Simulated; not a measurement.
# Sn2Li2Mg2Pd2, a composed functional: a self-consistent calculation at fixed positions

Program: an electronic-structure code (development build), plane waves with its own PAW datasets. The cell is strained, with displaced atoms. It was generated, and needn't be a real material.

## Input

Lengths are in Å, energies in eV and positions fractional. Keys for the starting density, mixing and convergence are left out.

```yaml
crystal:
  lattice:
    - [-3.33691, 6.55738, 3.357621]
    - [3.249501, -0.002407, 3.275025]
    - [3.256884, 3.243572, -0.00979]
  atoms:
    - { symbol: Sn, position: [0.004792, 0.008425, 0.997521] }
    - { symbol: Sn, position: [0.500822, 0.500419, 0.002948] }
    - { symbol: Li, position: [0.374573, 0.118977, 0.74987] }
    - { symbol: Li, position: [0.879352, 0.631326, 0.750913] }
    - { symbol: Mg, position: [0.249043, 0.757592, 0.509055] }
    - { symbol: Mg, position: [0.750064, 0.246359, 0.496794] }
    - { symbol: Pd, position: [0.130235, 0.375263, 0.255908] }
    - { symbol: Pd, position: [0.627635, 0.873253, 0.247872] }
kpoints:
  mp_grid: { grid: [3, 5, 5], shift: [0.0, 0.5, 0.5] }
magnetization:
  spin_polarized: false
scf:
  occupations: { method: fermi_dirac, width: 0.1292 }
  lower_state_search: "off"
hamiltonian:
  pseudopotentials: { kind: paw }
  xc:
    exchange: { pbe: { weight: 1.0, kappa: 0.937, mu: 0.1384 } }
    correlation: pbesol
basis:
  ecutwfc: 420
```

## Result

- Free energy: -30008.6645 eV per cell, -3751.0831 eV per atom (its zero depends on the PAW datasets)
- Energy extrapolated to zero smearing: -30008.6001 eV per cell
- Valence electrons: 90
- k-points at the start of the run: 38
- Spin: not polarised

Electrons near each atom are the smooth valence density's integral over a sphere (radii in Å: Sn 1.40, Li 1.40, Mg 1.40, Pd 1.40). The spheres may overlap, only waves up to 11 Å⁻¹ are summed, and the values aren't ionic charges.

| Atom | Electrons |
|---|---|
| Sn 1 | 12.31 |
| Sn 2 | 12.31 |
| Li 3 | 2.79 |
| Li 4 | 2.78 |
| Mg 5 | 8.95 |
| Mg 6 | 8.93 |
| Pd 7 | 17.33 |
| Pd 8 | 17.31 |

Long-wave Fourier components of the smooth valence density, as the integral over the cell of the density times exp(-iG·r), in electrons:

| h k l | d, Å | Re | Im |
|---|---|---|---|
| 1 0 0 | 7.664 | -0.09 | -0.56 |
| 0 1 0 | 3.950 | 0.55 | -0.26 |
| 0 1 1 | 3.926 | -0.67 | 0.62 |
| 1 0 1 | 3.923 | -0.01 | 0.82 |
| 2 0 0 | 3.832 | 2.67 | -24.0 |
| 0 0 1 | 3.779 | 3.54 | -22.8 |
| 1 -1 0 | 3.769 | 4.60 | 22.9 |
| 1 1 1 | 3.765 | 4.65 | 22.5 |
| 1 1 0 | 3.300 | 3.42 | -0.38 |
| 1 -1 -1 | 3.275 | 3.40 | 1.18 |
| 2 0 1 | 3.261 | 3.49 | 0.81 |
| 1 0 -1 | 3.028 | -0.91 | -0.23 |
| 2 1 1 | 3.011 | 1.47 | -1.58 |
| 2 -1 0 | 3.004 | -0.41 | -0.16 |

This state isn't known to be the ground state.
